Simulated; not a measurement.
# Cr, PBE: a self-consistent calculation at fixed positions

Program: an electronic-structure code (development build), plane waves with its own PAW datasets. The cell is a known structure type with other elements put in, at an estimated volume. It was generated, and needn't be a real material.

## Input

Lengths are in Å, energies in eV and positions fractional. Keys for the starting density, mixing and convergence are left out.

```yaml
crystal:
  lattice:
    - [0.0, 1.885767, 1.885767]
    - [1.885767, 0.0, 1.885767]
    - [1.885767, 1.885767, 0.0]
  atoms:
    - { symbol: Cr, position: [0.0, 0.0, 0.0] }
kpoints:
  mp_grid: { grid: [8, 8, 8], shift: [0.0, 0.0, 0.0] }
magnetization:
  spin_polarized: false
scf:
  occupations: { method: fermi_dirac }
  lower_state_search: "off"
hamiltonian:
  pseudopotentials: { kind: paw }
  xc: pbe
basis:
  ecutwfc: 420
```

## Result

- Free energy: -3377.2619 eV per cell, -3377.2619 eV per atom (its zero depends on the PAW datasets)
- Energy extrapolated to zero smearing: -3377.2287 eV per cell
- Valence electrons: 14
- k-points at the start of the run: 29
- Spin: not polarised

Electrons near each atom are the smooth valence density's integral over a sphere (radii in Å: Cr 1.40). The spheres may overlap, only waves up to 11 Å⁻¹ are summed, and the values aren't ionic charges.

| Atom | Electrons |
|---|---|
| Cr 1 | 13.54 |

Long-wave Fourier components of the smooth valence density, as its integral over the cell times exp(-iG·r), in electrons:

| h k l | d, Å | Re | Im |
|---|---|---|---|
| 0 0 1 | 2.178 | 7.14 | 0.00 |
| 0 1 0 | 2.178 | 7.14 | 0.00 |
| 1 0 0 | 2.178 | 7.14 | 0.00 |
| 1 1 1 | 2.178 | 7.14 | 0.00 |
| 0 1 1 | 1.886 | 6.09 | 0.00 |
| 1 0 1 | 1.886 | 6.09 | 0.00 |
| 1 1 0 | 1.886 | 6.09 | 0.00 |
| 0 1 -1 | 1.333 | 3.62 | 0.00 |
| 1 0 -1 | 1.333 | 3.62 | 0.00 |
| 1 1 2 | 1.333 | 3.62 | 0.00 |
| 1 2 1 | 1.333 | 3.62 | 0.00 |
| 1 -1 0 | 1.333 | 3.62 | 0.00 |
| 2 1 1 | 1.333 | 3.62 | 0.00 |
| 0 1 2 | 1.137 | 2.42 | 0.00 |

This state isn't known to be the ground state.
